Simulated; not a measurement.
# Au4Sb8, r2SCAN +U: a self-consistent calculation at fixed positions

Program: an electronic-structure code (development build), plane waves with its own PAW datasets. The cell is a known structure type with other elements put in, at an estimated volume. It was generated, and needn't be a real material.

## Input

Lengths are in Å, energies in eV and positions fractional. Keys for the starting density, mixing and convergence are left out.

```yaml
crystal:
  lattice:
    - [6.530927, 0.0, 0.0]
    - [0.0, 6.530927, 0.0]
    - [0.0, 0.0, 6.530927]
  atoms:
    - { symbol: Au, position: [0.0, 0.0, 0.0] }
    - { symbol: Au, position: [0.5, 0.0, 0.5] }
    - { symbol: Au, position: [0.5, 0.5, 0.0] }
    - { symbol: Au, position: [0.0, 0.5, 0.5] }
    - { symbol: Sb, position: [0.385, 0.385, 0.385] }
    - { symbol: Sb, position: [0.115, 0.615, 0.885] }
    - { symbol: Sb, position: [0.885, 0.115, 0.615] }
    - { symbol: Sb, position: [0.615, 0.885, 0.115] }
    - { symbol: Sb, position: [0.615, 0.615, 0.615] }
    - { symbol: Sb, position: [0.885, 0.385, 0.115] }
    - { symbol: Sb, position: [0.115, 0.885, 0.385] }
    - { symbol: Sb, position: [0.385, 0.115, 0.885] }
kpoints:
  mp_grid: { grid: [3, 3, 3], shift: [0.0, 0.0, 0.0] }
magnetization:
  spin_polarized: false
scf:
  occupations: { method: cold, width: 0.0573 }
  lower_state_search: "off"
hamiltonian:
  pseudopotentials: { kind: paw }
  xc: r2scan
  hubbard:
    projectors: all-electron-ortho-atomic
    sites: [{ species: Au, l: d, u_eff: 3.35 }]
basis:
  ecutwfc: 500
```

## Result

- Free energy: -104643.4685 eV per cell, -8720.2890 eV per atom (its zero depends on the PAW datasets)
- Energy extrapolated to zero smearing: -104643.4670 eV per cell
- Valence electrons: 196
- k-points at the start of the run: 4
- Spin: not polarised

Electrons near each atom are the smooth valence density's integral over a sphere (radii in Å: Au 1.40, Sb 1.40). The spheres may overlap, only waves up to 11 Å⁻¹ are summed, and the values aren't ionic charges.

| Atom | Electrons |
|---|---|
| Au 1 | 18.12 |
| Au 2 | 18.12 |
| Au 3 | 18.12 |
| Au 4 | 18.12 |
| Sb 5 | 13.22 |
| Sb 6 | 13.22 |
| Sb 7 | 13.22 |
| Sb 8 | 13.22 |
| Sb 9 | 13.22 |
| Sb 10 | 13.22 |
| Sb 11 | 13.22 |
| Sb 12 | 13.22 |

Eigenvalues of the Hubbard occupation matrices (for one spin):

- Au 1 5d: 0.92 0.92 0.99 0.99 0.99
- Au 2 5d: 0.92 0.92 0.99 0.99 0.99
- Au 3 5d: 0.92 0.92 0.99 0.99 0.99
- Au 4 5d: 0.92 0.92 0.99 0.99 0.99

Long-wave Fourier components of the smooth valence density, as its integral over the cell times exp(-iG·r), in electrons:

| h k l | d, Å | Re | Im |
|---|---|---|---|
| 1 1 1 | 3.771 | 20.3 | 0.00 |
| 1 1 -1 | 3.771 | 20.3 | 0.00 |
| 1 -1 1 | 3.771 | 20.3 | 0.00 |
| 1 -1 -1 | 3.771 | 20.3 | 0.00 |
| 0 0 2 | 3.265 | 59.8 | 0.00 |
| 0 2 0 | 3.265 | 59.8 | 0.00 |
| 2 0 0 | 3.265 | 59.8 | 0.00 |
| 0 2 1 | 2.921 | 45.5 | 0.00 |
| 0 2 -1 | 2.921 | -45.5 | 0.00 |
| 1 0 2 | 2.921 | 45.5 | 0.00 |
| 1 0 -2 | 2.921 | -45.5 | 0.00 |
| 2 1 0 | 2.921 | 45.5 | 0.00 |
| 2 -1 0 | 2.921 | -45.5 | 0.00 |
| 1 1 2 | 2.666 | -31.4 | 0.00 |

This state isn't known to be the ground state.
